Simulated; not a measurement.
# RuSr2H6, a composed functional: a self-consistent calculation at fixed positions

Program: an electronic-structure code (development build), plane waves with its own PAW datasets. The cell is a slab in vacuum. It was generated, and needn't be a real material.

## Input

Lengths are in Å, energies in eV and positions fractional. Keys for the starting density, mixing and convergence are left out.

```yaml
crystal:
  lattice:
    - [5.272185, 0.0, 0.0]
    - [2.626815, 4.610391, 0.0]
    - [0.0, 0.0, 16.850604]
  atoms:
    - { symbol: Ru, position: [0.136147, 0.182155, 0.121441] }
    - { symbol: Sr, position: [0.495181, 0.503141, 0.19142] }
    - { symbol: Sr, position: [0.825625, 0.840056, 0.063473] }
    - { symbol: H, position: [0.337864, 0.27525, 0.064436] }
    - { symbol: H, position: [0.027031, 0.430972, 0.188112] }
    - { symbol: H, position: [0.99814, 0.01902, 0.196887] }
    - { symbol: H, position: [0.274334, 0.877317, 0.066316] }
    - { symbol: H, position: [0.476266, 0.977544, 0.18304] }
    - { symbol: H, position: [0.870676, 0.305695, 0.069172] }
kpoints:
  mp_grid: { grid: [4, 4, 1], shift: [0.5, 0.5, 0.0] }
magnetization:
  spin_polarized: false
scf:
  occupations: { method: fermi_dirac }
  lower_state_search: "off"
hamiltonian:
  pseudopotentials: { kind: paw }
  xc: { exchange: r2scan, correlation: pbe }
basis:
  ecutwfc: 500
```

## Result

- Free energy: -13099.8105 eV per cell, -1455.5345 eV per atom (its zero depends on the PAW datasets)
- Energy extrapolated to zero smearing: -13099.8105 eV per cell
- Valence electrons: 42
- k-points at the start of the run: 8
- Spin: not polarised

Electrons near each atom are the smooth valence density's integral over a sphere (radii in Å: Ru 1.40, Sr 1.40, H 0.66). The spheres may overlap, only waves up to 11 Å⁻¹ are summed, and the values aren't ionic charges.

| Atom | Electrons |
|---|---|
| Ru 1 | 15.76 |
| Sr 2 | 7.99 |
| Sr 3 | 8.01 |
| H 4 | 0.71 |
| H 5 | 0.74 |
| H 6 | 0.65 |
| H 7 | 0.71 |
| H 8 | 0.66 |
| H 9 | 0.81 |

Long-wave Fourier components of the smooth valence density, as its integral over the cell times exp(-iG·r), in electrons:

| h k l | d, Å | Re | Im |
|---|---|---|---|
| 0 0 1 | 16.851 | 27.7 | -27.7 |
| 0 0 2 | 8.425 | 0.15 | -31.7 |
| 0 0 3 | 5.617 | -15.0 | -15.8 |
| 0 1 0 | 4.610 | 3.47 | -7.51 |
| 1 0 0 | 4.581 | 5.85 | -5.34 |
| 1 1 0 | 4.573 | -2.74 | -7.50 |
| 0 1 1 | 4.447 | -1.34 | -4.36 |
| 0 1 -1 | 4.447 | 11.6 | -4.44 |
| 1 0 1 | 4.420 | 1.56 | -4.53 |
| 1 0 -1 | 4.420 | 11.7 | -0.93 |
| 1 1 1 | 4.413 | -11.2 | -4.67 |
| 1 1 -1 | 4.413 | 1.97 | -3.82 |
| 0 0 4 | 4.213 | -11.9 | -1.11 |
| 0 1 2 | 4.045 | -1.72 | -1.37 |

This state isn't known to be the ground state.
